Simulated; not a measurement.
# NiO, PBE: a self-consistent calculation at fixed positions

Program: an electronic-structure code (development build), plane waves with its own PAW datasets. The cell is a known structure type with other elements put in, at an estimated volume. It was generated, and needn't be a real material.

## Input

Lengths are in Å, energies in eV and positions fractional. Keys for the starting density, mixing and convergence are left out.

```yaml
crystal:
  lattice:
    - [0.0, 2.10145013, 2.10145013]
    - [2.10145013, 0.0, 2.10145013]
    - [2.10145013, 2.10145013, 0.0]
  atoms:
    - { symbol: Ni, position: [0.0, 0.0, 0.0], spin: 2.0 }
    - { symbol: O, position: [0.5, 0.5, 0.5] }
kpoints:
  mp_grid: { grid: [7, 7, 7], shift: [0.0, 0.0, 0.0] }
magnetization:
  spin_polarized: true
scf:
  occupations: { method: gaussian, width: 0.041 }
hamiltonian:
  pseudopotentials: { kind: paw }
  xc: pbe
basis:
  ecutwfc: 420
```

## Result

- Free energy: -6405.6800 eV per cell, -3202.8400 eV per atom (its zero depends on the PAW datasets)
- Energy extrapolated to zero smearing: -6405.6794 eV per cell
- Valence electrons: 24
- k-points at the start of the run: 20
- Spin: collinear
- Total spin moment of the cell: about 1.8 μB

Electrons near each atom are the smooth valence density's integral over a sphere (radii in Å: Ni 1.38, O 0.95). The spheres may overlap, only waves up to 11 Å⁻¹ are summed, and the values aren't ionic charges. The spin moments are the program's own, from other spheres that don't overlap.

| Atom | Electrons | Spin moment, μB |
|---|---|---|
| Ni 1 | 17.60 | 1.46 |
| O 2 | 5.66 | 0.30 |

Long-wave Fourier components of the smooth valence density, as its integral over the cell times exp(-iG·r), in electrons:

| h k l | d, Å | Re | Im |
|---|---|---|---|
| 0 0 1 | 2.426 | 8.29 | 0.00 |
| 0 1 0 | 2.426 | 8.29 | 0.00 |
| 1 0 0 | 2.426 | 8.29 | 0.00 |
| 1 1 1 | 2.426 | 8.29 | 0.00 |
| 0 1 1 | 2.102 | 14.1 | 0.00 |
| 1 0 1 | 2.102 | 14.1 | 0.00 |
| 1 1 0 | 2.102 | 14.1 | 0.00 |
| 0 1 -1 | 1.486 | 9.54 | 0.00 |
| 1 0 -1 | 1.486 | 9.54 | 0.00 |
| 1 1 2 | 1.486 | 9.54 | 0.00 |
| 1 2 1 | 1.486 | 9.54 | 0.00 |
| 1 -1 0 | 1.486 | 9.54 | 0.00 |
| 2 1 1 | 1.486 | 9.54 | 0.00 |
| 0 1 2 | 1.267 | 5.05 | 0.00 |

This state isn't known to be the ground state.
